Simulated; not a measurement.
# IBi2LiAl4, r2SCAN: a self-consistent calculation at fixed positions

Program: an electronic-structure code (development build), plane waves with its own PAW datasets. The cell is a known structure type with other elements put in, then strained and with its atoms displaced. It was generated, and needn't be a real material.

## Input

Lengths are in Å, energies in eV and positions fractional. Keys for the starting density, mixing and convergence are left out.

```yaml
crystal:
  lattice:
    - [4.05268, 0.053764, 0.018028]
    - [0.053764, 3.880756, -0.054639]
    - [0.044217, -0.134006, 9.72585]
  atoms:
    - { symbol: I, position: [0.008487, 0.963912, 0.496641] }
    - { symbol: Bi, position: [0.515043, 0.520318, 0.737426] }
    - { symbol: Bi, position: [0.487795, 0.483163, 0.25152] }
    - { symbol: Li, position: [0.99315, 0.99948, 0.011865] }
    - { symbol: Al, position: [0.498646, 0.024775, 0.85576] }
    - { symbol: Al, position: [0.990184, 0.490434, 0.864116] }
    - { symbol: Al, position: [0.469905, 0.011841, 0.147124] }
    - { symbol: Al, position: [0.023525, 0.504424, 0.148171] }
kpoints:
  mp_grid: { grid: [5, 5, 2], shift: [0.5, 0.5, 0.0] }
magnetization:
  spin_polarized: false
scf:
  occupations: { method: methfessel_paxton, width: 0.2444 }
  lower_state_search: "off"
hamiltonian:
  pseudopotentials: { kind: paw }
  xc: r2scan
basis:
  ecutwfc: 500
```

## Result

- Free energy: -34703.4478 eV per cell, -4337.9310 eV per atom (its zero depends on the PAW datasets)
- Energy extrapolated to zero smearing: -34703.4477 eV per cell
- Valence electrons: 62
- k-points at the start of the run: 26
- Spin: not polarised

Electrons near each atom are the smooth valence density's integral over a sphere (radii in Å: I 1.40, Bi 1.40, Li 1.40, Al 1.40). The spheres may overlap, only waves up to 11 Å⁻¹ are summed, and the values aren't ionic charges.

| Atom | Electrons |
|---|---|
| I 1 | 15.11 |
| Bi 2 | 13.59 |
| Bi 3 | 13.79 |
| Li 4 | 3.76 |
| Al 5 | 2.89 |
| Al 6 | 2.66 |
| Al 7 | 3.21 |
| Al 8 | 2.99 |

Long-wave Fourier components of the smooth valence density, as its integral over the cell times exp(-iG·r), in electrons:

| h k l | d, Å | Re | Im |
|---|---|---|---|
| 0 0 1 | 9.723 | -8.13 | -0.75 |
| 0 0 2 | 4.861 | -7.82 | -1.32 |
| 1 0 0 | 4.051 | -5.63 | -0.75 |
| 0 1 0 | 3.879 | -5.59 | 2.65 |
| 1 0 1 | 3.752 | -10.9 | 0.03 |
| 1 0 -1 | 3.727 | -6.81 | 0.90 |
| 0 1 -1 | 3.638 | -6.47 | -2.56 |
| 0 1 1 | 3.568 | -10.4 | -3.18 |
| 0 0 3 | 3.241 | -9.07 | -0.75 |
| 1 0 2 | 3.127 | 28.8 | 0.72 |
| 1 0 -2 | 3.098 | 28.9 | -1.83 |
| 0 1 -2 | 3.074 | 27.8 | 0.97 |
| 0 1 2 | 2.991 | 27.5 | 3.35 |
| 1 1 0 | 2.841 | 24.4 | 1.50 |

This state isn't known to be the ground state.
